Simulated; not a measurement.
# P4S6Te2, r2SCAN with spin-orbit coupling: a self-consistent calculation at fixed positions

Program: an electronic-structure code (development build), plane waves with its own PAW datasets. The cell is a known structure type with other elements put in, at an estimated volume. It was generated, and needn't be a real material.

## Input

Lengths are in Å, energies in eV and positions fractional. Keys for the starting density, mixing and convergence are left out.

```yaml
crystal:
  lattice:
    - [3.343658, 5.701916, 0.0]
    - [3.343658, -5.701916, 0.0]
    - [3.138001, 0.0, -6.904873]
  atoms:
    - { symbol: P, position: [0.4844, 0.9346, 0.8692] }
    - { symbol: P, position: [0.9346, 0.4844, 0.3692] }
    - { symbol: S, position: [0.8171, 0.0569, 0.5557] }
    - { symbol: S, position: [0.0569, 0.8171, 0.0557] }
    - { symbol: P, position: [0.1506, 0.276, 0.906] }
    - { symbol: P, position: [0.276, 0.1506, 0.406] }
    - { symbol: Te, position: [0.6013, 0.7987, 0.4] }
    - { symbol: Te, position: [0.7987, 0.6013, 0.9] }
    - { symbol: S, position: [0.7449, 0.2205, 0.0309] }
    - { symbol: S, position: [0.2205, 0.7449, 0.5309] }
    - { symbol: S, position: [0.5036, 0.4138, 0.5972] }
    - { symbol: S, position: [0.4138, 0.5036, 0.0972] }
kpoints:
  mp_grid: { grid: [4, 4, 3], shift: [0.5, 0.5, 0.5] }
magnetization:
  noncollinear: true
  spin_orbit: true
scf:
  occupations: { method: fermi_dirac }
hamiltonian:
  pseudopotentials: { kind: paw_fr }
  xc: r2scan
basis:
  ecutwfc: 500
```

## Result

- Free energy: -22424.9475 eV per cell, -1868.7456 eV per atom (its zero depends on the PAW datasets)
- Energy extrapolated to zero smearing: -22424.8095 eV per cell
- Valence electrons: 88
- k-points at the start of the run: 16
- Spin: spinor wavefunctions, with every site's spin moment under 0.01 μB

Electrons near each atom are the smooth valence density's integral over a sphere (radii in Å: P 1.39, S 1.32, Te 1.40). The spheres may overlap, only waves up to 11 Å⁻¹ are summed, and the values aren't ionic charges.

| Atom | Electrons |
|---|---|
| P 1 | 4.06 |
| P 2 | 4.06 |
| S 3 | 5.32 |
| S 4 | 5.32 |
| P 5 | 4.08 |
| P 6 | 4.08 |
| Te 7 | 14.24 |
| Te 8 | 14.24 |
| S 9 | 5.33 |
| S 10 | 5.33 |
| S 11 | 5.28 |
| S 12 | 5.28 |

Long-wave Fourier components of the smooth valence density, as its integral over the cell times exp(-iG·r), in electrons:

| h k l | d, Å | Re | Im |
|---|---|---|---|
| 1 -1 0 | 5.702 | 6.03 | 0.00 |
| 0 1 0 | 5.371 | -7.01 | 15.2 |
| 1 0 0 | 5.371 | -7.01 | 15.2 |
| 0 1 1 | 5.274 | -7.62 | -8.45 |
| 1 0 1 | 5.274 | 7.62 | 8.45 |
| 1 -1 -1 | 4.397 | -9.48 | -16.2 |
| 1 -1 1 | 4.397 | 9.48 | -16.2 |
| 0 1 -1 | 3.643 | -12.1 | 0.18 |
| 1 0 -1 | 3.643 | 12.1 | -0.18 |
| 0 1 2 | 3.553 | -12.2 | 2.68 |
| 1 0 2 | 3.553 | -12.2 | 2.68 |
| 0 0 2 | 3.452 | 20.4 | 15.7 |
| 2 -1 0 | 3.224 | -5.64 | -10.9 |
| 1 -2 0 | 3.224 | -5.64 | 10.9 |

This state isn't known to be the ground state.
